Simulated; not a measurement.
# O8H4P2Cs2, a composed functional: a self-consistent calculation at fixed positions

Program: an electronic-structure code (development build), plane waves with its own PAW datasets. The cell matches entry 1530363 of the Crystallography Open Database, at 1.045 times its volume per atom.

## Input

Lengths are in Å, energies in eV and positions fractional. Keys for the starting density, mixing and convergence are left out.

```yaml
crystal:
  lattice:
    - [8.02852935, 0.0, 0.0]
    - [0.0, 6.47700997, 0.0]
    - [-1.50806873, 0.0, 4.71686247]
  atoms:
    - { symbol: O, position: [0.3222, 0.75, 0.8447] }
    - { symbol: O, position: [0.6778, 0.25, 0.1553] }
    - { symbol: H, position: [0.348, 0.75, 0.195] }
    - { symbol: H, position: [0.652, 0.25, 0.805] }
    - { symbol: P, position: [0.237, 0.75, 0.5293] }
    - { symbol: P, position: [0.763, 0.25, 0.4707] }
    - { symbol: O, position: [0.3898, 0.75, 0.3874] }
    - { symbol: O, position: [0.6102, 0.25, 0.6126] }
    - { symbol: H, position: [0.0, 0.5, 0.5] }
    - { symbol: H, position: [0.0, 0.0, 0.5] }
    - { symbol: O, position: [0.1266, 0.554, 0.4178] }
    - { symbol: O, position: [0.8734, 0.054, 0.5822] }
    - { symbol: O, position: [0.8734, 0.446, 0.5822] }
    - { symbol: O, position: [0.1266, 0.946, 0.4178] }
    - { symbol: Cs, position: [0.26569, 0.25, 0.0354] }
    - { symbol: Cs, position: [0.73431, 0.75, 0.9646] }
kpoints:
  mp_grid: { grid: [3, 3, 4], shift: [0.0, 0.5, 0.0] }
magnetization:
  spin_polarized: false
scf:
  occupations: { method: fermi_dirac, width: 0.1005 }
  lower_state_search: "off"
hamiltonian:
  pseudopotentials: { kind: paw }
  xc: { exchange: { rpbe: 0.77, pbe: 0.23 }, correlation: vwn5 }
basis:
  ecutwfc: 420
```

## Result

- Free energy: -17720.5286 eV per cell, -1107.5330 eV per atom (its zero depends on the PAW datasets)
- Energy extrapolated to zero smearing: -17720.5286 eV per cell
- Valence electrons: 80
- k-points at the start of the run: 14
- Spin: not polarised

Electrons near each atom are the smooth valence density's integral over a sphere (radii in Å: O 0.95, H 0.66, P 1.39, Cs 1.40). The spheres may overlap, only waves up to 11 Å⁻¹ are summed, and the values aren't ionic charges.

| Atom | Electrons |
|---|---|
| O 1 | 5.94 |
| O 2 | 5.94 |
| H 3 | 1.23 |
| H 4 | 1.23 |
| P 5 | 9.59 |
| P 6 | 9.59 |
| O 7 | 6.11 |
| O 8 | 6.11 |
| H 9 | 0.73 |
| H 10 | 0.73 |
| O 11 | 5.95 |
| O 12 | 5.95 |
| O 13 | 5.95 |
| O 14 | 5.95 |
| Cs 15 | 6.71 |
| Cs 16 | 6.71 |

Long-wave Fourier components of the smooth valence density, as its integral over the cell times exp(-iG·r), in electrons:

| h k l | d, Å | Re | Im |
|---|---|---|---|
| 1 0 0 | 7.647 | 2.16 | 0.00 |
| 1 1 0 | 4.942 | 18.0 | 0.00 |
| 1 -1 0 | 4.942 | -18.0 | 0.00 |
| 0 0 1 | 4.717 | -17.0 | 0.00 |
| 1 0 -1 | 4.706 | -6.35 | 0.00 |
| 2 0 0 | 3.824 | -17.3 | 0.00 |
| 0 1 1 | 3.813 | -0.23 | 0.00 |
| 0 1 -1 | 3.813 | 0.23 | 0.00 |
| 1 1 -1 | 3.807 | -17.2 | 0.00 |
| 1 -1 -1 | 3.807 | 17.2 | 0.00 |
| 1 0 1 | 3.559 | -16.8 | 0.00 |
| 2 0 -1 | 3.545 | -0.88 | 0.00 |
| 2 1 0 | 3.293 | -9.68 | 0.00 |
| 2 -1 0 | 3.293 | 9.68 | 0.00 |

This state isn't known to be the ground state.
